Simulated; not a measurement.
# NCH5, a composed functional: a self-consistent calculation at fixed positions

Program: an electronic-structure code (development build), plane waves with its own PAW datasets. The system is an isolated atom, molecule or cluster in a periodic box.

## Input

Lengths are in Å, energies in eV and positions fractional. Keys for the starting density, mixing and convergence are left out.

```yaml
crystal:
  lattice:
    - [10.960014, 0.0, 0.0]
    - [0.0, 11.275966, 0.0]
    - [0.0, 0.0, 11.624052]
  atoms:
    - { symbol: "N", position: [0.515631032, 0.424528548, 0.544485922] }
    - { symbol: C, position: [0.496935805, 0.533428282, 0.481053985] }
    - { symbol: H, position: [0.442041358, 0.407987683, 0.590149887] }
    - { symbol: H, position: [0.580250945, 0.43939172, 0.604229649] }
    - { symbol: H, position: [0.481390118, 0.520430029, 0.395770351] }
    - { symbol: H, position: [0.419749055, 0.579634732, 0.519085311] }
    - { symbol: H, position: [0.573362069, 0.592012317, 0.497908] }
kpoints:
  mp_grid: { grid: [1, 1, 1], shift: [0.0, 0.0, 0.0] }
magnetization:
  spin_polarized: false
scf:
  occupations: { method: gaussian, width: 0.0636 }
  lower_state_search: "off"
hamiltonian:
  pseudopotentials: { kind: paw }
  xc: { exchange: pbe, correlation: vwn5 }
basis:
  ecutwfc: 420
```

## Result

- Free energy: -730.2121 eV per cell, -104.3160 eV per atom (its zero depends on the PAW datasets)
- Energy extrapolated to zero smearing: -730.2121 eV per cell
- Valence electrons: 14
- k-points at the start of the run: 1
- Spin: not polarised

Electrons near each atom are the smooth valence density's integral over a sphere (radii in Å: N 1.02, C 1.06, H 0.66). The spheres may overlap, only waves up to 11 Å⁻¹ are summed, and the values aren't ionic charges.

| Atom | Electrons |
|---|---|
| N 1 | 5.54 |
| C 2 | 4.83 |
| H 3 | 1.05 |
| H 4 | 1.00 |
| H 5 | 0.99 |
| H 6 | 0.90 |
| H 7 | 0.90 |

Long-wave Fourier components of the smooth valence density, as its integral over the cell times exp(-iG·r), in electrons:

| h k l | d, Å | Re | Im |
|---|---|---|---|
| 0 0 1 | 11.624 | -12.9 | 1.41 |
| 0 1 0 | 11.276 | -12.3 | -1.28 |
| 1 0 0 | 10.960 | -13.1 | 0.41 |
| 0 1 1 | 8.094 | 12.5 | -0.05 |
| 0 1 -1 | 8.094 | 10.2 | 2.19 |
| 1 0 1 | 7.974 | 11.8 | -1.65 |
| 1 0 -1 | 7.974 | 12.3 | 0.91 |
| 1 1 0 | 7.859 | 11.9 | 0.93 |
| 1 -1 0 | 7.859 | 11.3 | -1.61 |
| 1 1 1 | 6.511 | -11.8 | 0.33 |
| 1 1 -1 | 6.511 | -10.0 | -1.87 |
| 1 -1 1 | 6.511 | -9.08 | 2.30 |
| 1 -1 -1 | 6.511 | -11.7 | 0.45 |
| 0 0 2 | 5.812 | 9.91 | -2.40 |

This state isn't known to be the ground state.
